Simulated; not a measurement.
# Ga4O6, PBEsol with spin-orbit coupling: a self-consistent calculation at fixed positions

Program: an electronic-structure code (development build), plane waves with its own PAW datasets. The cell is strained, with displaced atoms. It was generated, and needn't be a real material.

## Input

Lengths are in Å, energies in eV and positions fractional. Keys for the starting density, mixing and convergence are left out.

```yaml
crystal:
  lattice:
    - [2.511857, 4.407435, -0.068961]
    - [-2.626769, 4.473779, 0.045288]
    - [-0.064539, -2.972704, 4.535337]
  atoms:
    - { symbol: Ga, position: [0.355543, 0.337783, 0.049847] }
    - { symbol: Ga, position: [0.120724, 0.176197, 0.44114] }
    - { symbol: Ga, position: [0.670495, 0.684258, 0.956922] }
    - { symbol: Ga, position: [0.837566, 0.817353, 0.517091] }
    - { symbol: O, position: [0.628444, 0.95031, 0.793113] }
    - { symbol: O, position: [0.271943, 0.563155, 0.809249] }
    - { symbol: O, position: [0.919538, 0.251417, 0.740048] }
    - { symbol: O, position: [0.466736, 0.001623, 0.229296] }
    - { symbol: O, position: [0.727994, 0.471459, 0.26319] }
    - { symbol: O, position: [0.009712, 0.738421, 0.222758] }
kpoints:
  mp_grid: { grid: [4, 4, 4], shift: [0.5, 0.5, 0.5] }
magnetization:
  noncollinear: true
  spin_orbit: true
scf:
  occupations: { method: fermi_dirac }
hamiltonian:
  pseudopotentials: { kind: paw_fr }
  xc: pbesol
basis:
  ecutwfc: 420
```

## Result

- Free energy: -18338.3282 eV per cell, -1833.8328 eV per atom (its zero depends on the PAW datasets)
- Energy extrapolated to zero smearing: -18338.3282 eV per cell
- Valence electrons: 88
- k-points at the start of the run: 32
- Spin: spinor wavefunctions, with every site's spin moment under 0.01 μB

Electrons near each atom are the smooth valence density's integral over a sphere (radii in Å: Ga 1.40, O 0.95). The spheres may overlap, only waves up to 11 Å⁻¹ are summed, and the values aren't ionic charges.

| Atom | Electrons |
|---|---|
| Ga 1 | 12.64 |
| Ga 2 | 12.17 |
| Ga 3 | 13.84 |
| Ga 4 | 13.18 |
| O 5 | 5.73 |
| O 6 | 5.67 |
| O 7 | 5.63 |
| O 8 | 5.75 |
| O 9 | 5.78 |
| O 10 | 5.85 |

Long-wave Fourier components of the smooth valence density, as its integral over the cell times exp(-iG·r), in electrons:

| h k l | d, Å | Re | Im |
|---|---|---|---|
| 0 0 1 | 4.524 | 4.11 | -3.45 |
| 0 1 0 | 4.314 | -0.91 | 3.51 |
| 1 1 -1 | 4.227 | -0.02 | 1.88 |
| 1 0 0 | 4.131 | 1.23 | 7.56 |
| 1 0 -1 | 3.761 | -17.7 | -2.29 |
| 1 1 0 | 3.704 | -20.8 | 1.73 |
| 0 1 -1 | 3.686 | -12.8 | 2.42 |
| 0 1 1 | 2.757 | -17.2 | 1.93 |
| 1 1 -2 | 2.704 | -24.0 | 2.58 |
| 1 0 1 | 2.633 | -24.6 | -2.69 |
| 1 2 -1 | 2.593 | 22.6 | -2.96 |
| 1 -1 0 | 2.567 | 23.0 | 3.62 |
| 2 1 -1 | 2.536 | 18.0 | -1.81 |
| 1 0 -2 | 2.354 | 2.69 | -1.96 |

This state isn't known to be the ground state.
